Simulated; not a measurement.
# Si2Se2Hf2, r2SCAN: a self-consistent calculation at fixed positions

Program: an electronic-structure code (development build), plane waves with its own PAW datasets. The cell is a known structure type with other elements put in, at an estimated volume. It was generated, and needn't be a real material.

## Input

Lengths are in Å, energies in eV and positions fractional. Keys for the starting density, mixing and convergence are left out.

```yaml
crystal:
  lattice:
    - [3.570244, 0.0, 0.0]
    - [0.0, 3.570244, 0.0]
    - [0.0, 0.0, 8.114191]
  atoms:
    - { symbol: Si, position: [0.0, 0.0, 0.0] }
    - { symbol: Si, position: [0.5, 0.5, 0.0] }
    - { symbol: Se, position: [0.0, 0.5, 0.615] }
    - { symbol: Se, position: [0.5, 0.0, 0.385] }
    - { symbol: Hf, position: [0.0, 0.5, 0.269] }
    - { symbol: Hf, position: [0.5, 0.0, 0.731] }
kpoints:
  mp_grid: { grid: [5, 5, 3], shift: [0.0, 0.0, 0.0] }
magnetization:
  spin_polarized: false
scf:
  occupations: { method: fermi_dirac }
  lower_state_search: "off"
hamiltonian:
  pseudopotentials: { kind: paw }
  xc: r2scan
basis:
  ecutwfc: 500
```

## Result

- Free energy: -43706.7487 eV per cell, -7284.4581 eV per atom (its zero depends on the PAW datasets)
- Energy extrapolated to zero smearing: -43706.7189 eV per cell
- Valence electrons: 92
- k-points at the start of the run: 12
- Spin: not polarised

Electrons near each atom are the smooth valence density's integral over a sphere (radii in Å: Si 1.40, Se 1.40, Hf 1.40). The spheres may overlap, only waves up to 11 Å⁻¹ are summed, and the values aren't ionic charges.

| Atom | Electrons |
|---|---|
| Si 1 | 3.59 |
| Si 2 | 3.59 |
| Se 3 | 15.41 |
| Se 4 | 15.41 |
| Hf 5 | 24.08 |
| Hf 6 | 24.08 |

Long-wave Fourier components of the smooth valence density, as its integral over the cell times exp(-iG·r), in electrons:

| h k l | d, Å | Re | Im |
|---|---|---|---|
| 0 0 1 | 8.114 | -21.5 | 0.00 |
| 0 0 2 | 4.057 | -32.5 | 0.00 |
| 0 1 1 | 3.268 | 0.00 | 21.2 |
| 0 1 -1 | 3.268 | 0.00 | -21.2 |
| 1 0 1 | 3.268 | 0.00 | -21.2 |
| 1 0 -1 | 3.268 | 0.00 | 21.2 |
| 0 0 3 | 2.705 | 24.0 | 0.00 |
| 0 1 2 | 2.680 | 0.00 | 12.5 |
| 0 1 -2 | 2.680 | 0.00 | -12.5 |
| 1 0 2 | 2.680 | 0.00 | -12.5 |
| 1 0 -2 | 2.680 | 0.00 | 12.5 |
| 1 1 0 | 2.525 | -48.7 | 0.00 |
| 1 -1 0 | 2.525 | -48.7 | 0.00 |
| 1 1 1 | 2.411 | 18.3 | 0.00 |

This state isn't known to be the ground state.
